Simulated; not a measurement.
# O2Nd2F2, PBE: a self-consistent calculation at fixed positions

Program: an electronic-structure code (development build), plane waves with its own PAW datasets. The cell matches entry 1531113 of the Crystallography Open Database, at 0.986 times its volume per atom.

## Input

Lengths are in Å, energies in eV and positions fractional. Keys for the starting density, mixing and convergence are left out.

```yaml
crystal:
  lattice:
    - [1.965954, 3.405124, 0.0]
    - [-1.965954, 3.405124, 0.0]
    - [0.0, -2.270082, 6.512539]
  atoms:
    - { symbol: O, position: [0.1218, 0.1218, 0.3654] }
    - { symbol: O, position: [0.8782, 0.8782, 0.6346] }
    - { symbol: Nd, position: [0.2424, 0.2424, 0.7272], spin: 3.0 }
    - { symbol: Nd, position: [0.7576, 0.7576, 0.2728], spin: 3.0 }
    - { symbol: F, position: [0.3701, 0.3701, 0.1103] }
    - { symbol: F, position: [0.6299, 0.6299, 0.8897] }
kpoints:
  mp_grid: { grid: [5, 5, 3], shift: [0.0, 0.0, 0.0] }
magnetization:
  spin_polarized: true
scf:
  occupations: { method: fermi_dirac }
hamiltonian:
  pseudopotentials: { kind: paw }
  xc: pbe
basis:
  ecutwfc: 420
```

## Result

- Free energy: -17425.2464 eV per cell, -2904.2077 eV per atom (its zero depends on the PAW datasets)
- Energy extrapolated to zero smearing: -17425.2123 eV per cell
- Valence electrons: 54
- k-points at the start of the run: 38 (the crystal's symmetry wasn't imposed)
- Spin: collinear
- Total spin moment of the cell: about 6.0 μB

Electrons near each atom are the smooth valence density's integral over a sphere (radii in Å: O 0.95, Nd 1.40, F 0.96). The spheres may overlap, only waves up to 11 Å⁻¹ are summed, and the values aren't ionic charges. The spin moments are the program's own, from other spheres that don't overlap.

| Atom | Electrons | Spin moment, μB |
|---|---|---|
| O 1 | 5.71 | -0.04 |
| O 2 | 5.71 | -0.04 |
| Nd 3 | 11.57 | 2.89 |
| Nd 4 | 11.57 | 2.89 |
| F 5 | 6.74 | -0.01 |
| F 6 | 6.74 | -0.01 |

Long-wave Fourier components of the smooth valence density, as its integral over the cell times exp(-iG·r), in electrons:

| h k l | d, Å | Re | Im |
|---|---|---|---|
| 0 0 1 | 6.513 | -0.66 | 0.00 |
| 0 1 0 | 3.355 | -0.14 | 0.00 |
| 1 0 0 | 3.355 | -0.14 | 0.00 |
| 1 1 -1 | 3.355 | -0.14 | 0.00 |
| 0 0 2 | 3.256 | -13.0 | 0.00 |
| 0 1 -1 | 3.215 | -14.6 | 0.00 |
| 1 0 -1 | 3.215 | -14.6 | 0.00 |
| 1 1 0 | 3.215 | -14.6 | 0.00 |
| 0 1 1 | 2.793 | -7.45 | 0.00 |
| 1 0 1 | 2.793 | -7.45 | 0.00 |
| 1 1 -2 | 2.793 | -7.45 | 0.00 |
| 0 1 -2 | 2.567 | 2.14 | 0.00 |
| 1 0 -2 | 2.567 | 2.14 | 0.00 |
| 1 1 1 | 2.567 | 2.14 | 0.00 |

This state isn't known to be the ground state. An open f shell has many self-consistent states, and a run often ends in a higher one.
